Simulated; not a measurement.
# Cu8Ce4, PBE: a self-consistent calculation at fixed positions

Program: an electronic-structure code (development build), plane waves with its own PAW datasets. The cell matches entry 2310301 of the Crystallography Open Database, at 1.009 times its volume per atom.

## Input

Lengths are in Å, energies in eV and positions fractional. Keys for the starting density, mixing and convergence are left out.

```yaml
crystal:
  lattice:
    - [0.0, 0.0, 7.56253806]
    - [4.44324186, 0.0, 0.0]
    - [0.0, 7.07107338, 0.0]
  atoms:
    - { symbol: Cu, position: [0.1648, 0.0, 0.051] }
    - { symbol: Cu, position: [0.6648, 0.5, 0.551] }
    - { symbol: Cu, position: [0.1648, 0.0, 0.449] }
    - { symbol: Cu, position: [0.6648, 0.5, 0.949] }
    - { symbol: Cu, position: [0.3352, 0.5, 0.449] }
    - { symbol: Cu, position: [0.8352, 0.0, 0.949] }
    - { symbol: Cu, position: [0.3352, 0.5, 0.051] }
    - { symbol: Cu, position: [0.8352, 0.0, 0.551] }
    - { symbol: Ce, position: [0.0377, 0.5, 0.75] }
    - { symbol: Ce, position: [0.5377, 0.0, 0.25] }
    - { symbol: Ce, position: [0.4623, 0.0, 0.75] }
    - { symbol: Ce, position: [0.9623, 0.5, 0.25] }
kpoints:
  mp_grid: { grid: [3, 4, 3], shift: [0.0, 0.0, 0.5] }
magnetization:
  spin_polarized: true
scf:
  occupations: { method: fermi_dirac, width: 0.0223 }
hamiltonian:
  pseudopotentials: { kind: paw }
  xc: pbe
basis:
  ecutwfc: 420
```

## Result

- Free energy: -79305.3155 eV per cell, -6608.7763 eV per atom (its zero depends on the PAW datasets)
- Energy extrapolated to zero smearing: -79305.2952 eV per cell
- Valence electrons: 200
- k-points at the start of the run: 12
- Spin: collinear
- Total spin moment of the cell: about 3.4 μB

Electrons near each atom are the smooth valence density's integral over a sphere (radii in Å: Cu 1.40, Ce 1.40). The spheres may overlap, only waves up to 11 Å⁻¹ are summed, and the values aren't ionic charges. The spin moments are the program's own, from other spheres that don't overlap.

| Atom | Electrons | Spin moment, μB |
|---|---|---|
| Cu 1 | 18.52 | 0.01 |
| Cu 2 | 18.52 | 0.01 |
| Cu 3 | 18.52 | 0.01 |
| Cu 4 | 18.52 | 0.01 |
| Cu 5 | 18.52 | 0.01 |
| Cu 6 | 18.52 | 0.01 |
| Cu 7 | 18.52 | 0.01 |
| Cu 8 | 18.52 | 0.01 |
| Ce 9 | 9.40 | 0.67 |
| Ce 10 | 9.40 | 0.67 |
| Ce 11 | 9.40 | 0.67 |
| Ce 12 | 9.40 | 0.67 |

Long-wave Fourier components of the smooth valence density, as its integral over the cell times exp(-iG·r), in electrons:

| h k l | d, Å | Re | Im |
|---|---|---|---|
| 1 0 1 | 5.165 | -29.5 | 0.00 |
| 1 0 -1 | 5.165 | 29.5 | 0.00 |
| 1 1 0 | 3.831 | 40.4 | 0.00 |
| 1 -1 0 | 3.831 | 40.4 | 0.00 |
| 2 0 0 | 3.781 | -38.6 | 0.00 |
| 0 0 2 | 3.535 | 76.8 | 0.00 |
| 2 1 1 | 2.667 | -36.8 | 0.00 |
| 2 1 -1 | 2.667 | 36.8 | 0.00 |
| 2 -1 1 | 2.667 | -36.8 | 0.00 |
| 2 -1 -1 | 2.667 | 36.8 | 0.00 |
| 1 1 2 | 2.598 | 57.7 | 0.00 |
| 1 1 -2 | 2.598 | 57.7 | 0.00 |
| 1 -1 2 | 2.598 | 57.7 | 0.00 |
| 1 -1 -2 | 2.598 | 57.7 | 0.00 |

This state isn't known to be the ground state. An open f shell has many self-consistent states, and a run often ends in a higher one.
